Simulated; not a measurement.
# Eu2F4, PBE: a self-consistent calculation at fixed positions

Program: an electronic-structure code (development build), plane waves with its own PAW datasets. The cell is a known structure type with other elements put in, at an estimated volume. It was generated, and needn't be a real material.

## Input

Lengths are in Å, energies in eV and positions fractional. Keys for the starting density, mixing and convergence are left out.

```yaml
crystal:
  lattice:
    - [2.96437877, 2.96437877, 0.0]
    - [-2.96437877, 2.96437877, 0.0]
    - [0.0, 0.0, 5.92875754]
  atoms:
    - { symbol: Eu, position: [0.0, 0.0, 0.0], spin: 7.0 }
    - { symbol: Eu, position: [0.5, 0.5, 0.5], spin: 7.0 }
    - { symbol: F, position: [0.5, 0.0, 0.25] }
    - { symbol: F, position: [0.0, 0.5, 0.75] }
    - { symbol: F, position: [0.5, 0.0, 0.75] }
    - { symbol: F, position: [0.0, 0.5, 0.25] }
kpoints:
  mp_grid: { grid: [4, 4, 3], shift: [0.5, 0.5, 0.0] }
magnetization:
  spin_polarized: true
scf:
  occupations: { method: fermi_dirac, width: 0.0924 }
hamiltonian:
  pseudopotentials: { kind: paw }
  xc: pbe
basis:
  ecutwfc: 420
```

## Result

- Free energy: -20777.8979 eV per cell, -3462.9830 eV per atom (its zero depends on the PAW datasets)
- Energy extrapolated to zero smearing: -20777.8783 eV per cell
- Valence electrons: 62
- k-points at the start of the run: 6
- Spin: collinear
- Total spin moment of the cell: about 14.0 μB

Electrons near each atom are the smooth valence density's integral over a sphere (radii in Å: Eu 1.40, F 0.96). The spheres may overlap, only waves up to 11 Å⁻¹ are summed, and the values aren't ionic charges. The spin moments are the program's own, from other spheres that don't overlap.

| Atom | Electrons | Spin moment, μB |
|---|---|---|
| Eu 1 | 14.81 | 6.75 |
| Eu 2 | 14.81 | 6.75 |
| F 3 | 6.71 | 0.00 |
| F 4 | 6.71 | 0.00 |
| F 5 | 6.71 | 0.00 |
| F 6 | 6.71 | 0.00 |

Long-wave Fourier components of the smooth valence density, as its integral over the cell times exp(-iG·r), in electrons:

| h k l | d, Å | Re | Im |
|---|---|---|---|
| 0 1 1 | 3.423 | 21.9 | 0.00 |
| 0 1 -1 | 3.423 | 21.9 | 0.00 |
| 1 0 1 | 3.423 | 21.9 | 0.00 |
| 1 0 -1 | 3.423 | 21.9 | 0.00 |
| 0 0 2 | 2.964 | -2.56 | 0.00 |
| 1 1 0 | 2.964 | -2.56 | 0.00 |
| 1 -1 0 | 2.964 | -2.56 | 0.00 |
| 0 2 0 | 2.096 | 29.9 | 0.00 |
| 1 1 2 | 2.096 | 29.9 | 0.00 |
| 1 1 -2 | 2.096 | 29.9 | 0.00 |
| 1 -1 2 | 2.096 | 29.9 | 0.00 |
| 1 -1 -2 | 2.096 | 29.9 | 0.00 |
| 2 0 0 | 2.096 | 29.9 | 0.00 |
| 0 1 3 | 1.788 | 9.97 | 0.00 |

This state isn't known to be the ground state.
